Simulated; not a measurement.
# Cu5CoPr, LDA +U: a self-consistent calculation at fixed positions

Program: an electronic-structure code (development build), plane waves with its own PAW datasets. The cell is a slab in vacuum. It was generated, and needn't be a real material.

## Input

Lengths are in Å, energies in eV and positions fractional. Keys for the starting density, mixing and convergence are left out.

```yaml
crystal:
  lattice:
    - [3.980635, 0.0, 0.0]
    - [-0.010807, -6.436697, 0.0]
    - [0.0, 0.0, 11.065953]
  atoms:
    - { symbol: Cu, position: [0.077468, 0.307521, 0.241409], spin: 1.0 }
    - { symbol: Cu, position: [0.488492, 0.297399, 0.096289], spin: 1.0 }
    - { symbol: Cu, position: [0.983218, 0.694581, 0.257287], spin: 1.0 }
    - { symbol: Cu, position: [0.459435, 0.690357, 0.096534], spin: 1.0 }
    - { symbol: Co, position: [0.00292, 0.502855, 0.100031], spin: 3.0 }
    - { symbol: Cu, position: [0.538178, 0.976953, 0.269586], spin: 1.0 }
    - { symbol: Pr, position: [0.96069, 0.976021, 0.080254], spin: 2.0 }
  symmetry: { detect: false, time_reversal: true }
kpoints:
  mp_grid: { grid: [5, 3, 1], shift: [0.5, 0.0, 0.0] }
magnetization:
  spin_polarized: true
scf:
  occupations: { method: fermi_dirac }
  lower_state_search: "off"
hamiltonian:
  pseudopotentials: { kind: paw }
  xc: lda
  hubbard:
    projectors: all-electron-ortho-atomic
    sites:
      - { species: Co, l: d, u_eff: 6.64 }
      - { species: Cu, l: d, u_eff: 2.58 }
      - { species: Pr, l: f, u_eff: 3.88 }
basis:
  ecutwfc: 420
```

## Result

- Free energy: -44580.9832 eV per cell, -6368.7119 eV per atom (its zero depends on the PAW datasets)
- Energy extrapolated to zero smearing: -44580.9192 eV per cell
- Valence electrons: 125
- k-points at the start of the run: 8
- Spin: collinear
- Total spin moment of the cell: about 4.3 μB

Electrons near each atom are the smooth valence density's integral over a sphere (radii in Å: Cu 1.40, Co 1.39, Pr 1.40). The spheres may overlap, only waves up to 11 Å⁻¹ are summed, and the values aren't ionic charges. The spin moments are the program's own, from other spheres that don't overlap.

| Atom | Electrons | Spin moment, μB |
|---|---|---|
| Cu 1 | 18.83 | 0.04 |
| Cu 2 | 18.71 | 0.02 |
| Cu 3 | 18.71 | 0.03 |
| Cu 4 | 18.87 | 0.03 |
| Co 5 | 17.20 | 1.74 |
| Cu 6 | 18.36 | 0.01 |
| Pr 7 | 10.55 | 1.98 |

Long-wave Fourier components of the smooth valence density, as its integral over the cell times exp(-iG·r), in electrons:

| h k l | d, Å | Re | Im |
|---|---|---|---|
| 0 0 1 | 11.066 | 52.3 | -92.3 |
| 0 1 0 | 6.437 | -12.0 | 4.05 |
| 0 1 1 | 5.564 | -12.5 | 4.94 |
| 0 1 -1 | 5.564 | -19.0 | -6.56 |
| 0 0 2 | 5.533 | -29.4 | -51.8 |
| 0 1 2 | 4.196 | -11.2 | 19.1 |
| 0 1 -2 | 4.196 | -5.77 | -22.8 |
| 1 0 0 | 3.981 | 4.33 | -5.65 |
| 1 0 1 | 3.746 | -10.6 | -12.2 |
| 1 0 -1 | 3.746 | -2.26 | 4.40 |
| 0 0 3 | 3.689 | -6.56 | -4.95 |
| 1 -1 0 | 3.388 | -15.4 | 7.64 |
| 1 1 0 | 3.383 | -28.2 | 10.6 |
| 1 -1 1 | 3.240 | 9.37 | 18.1 |

This state isn't known to be the ground state. An open f shell has many self-consistent states, and a run often ends in a higher one.
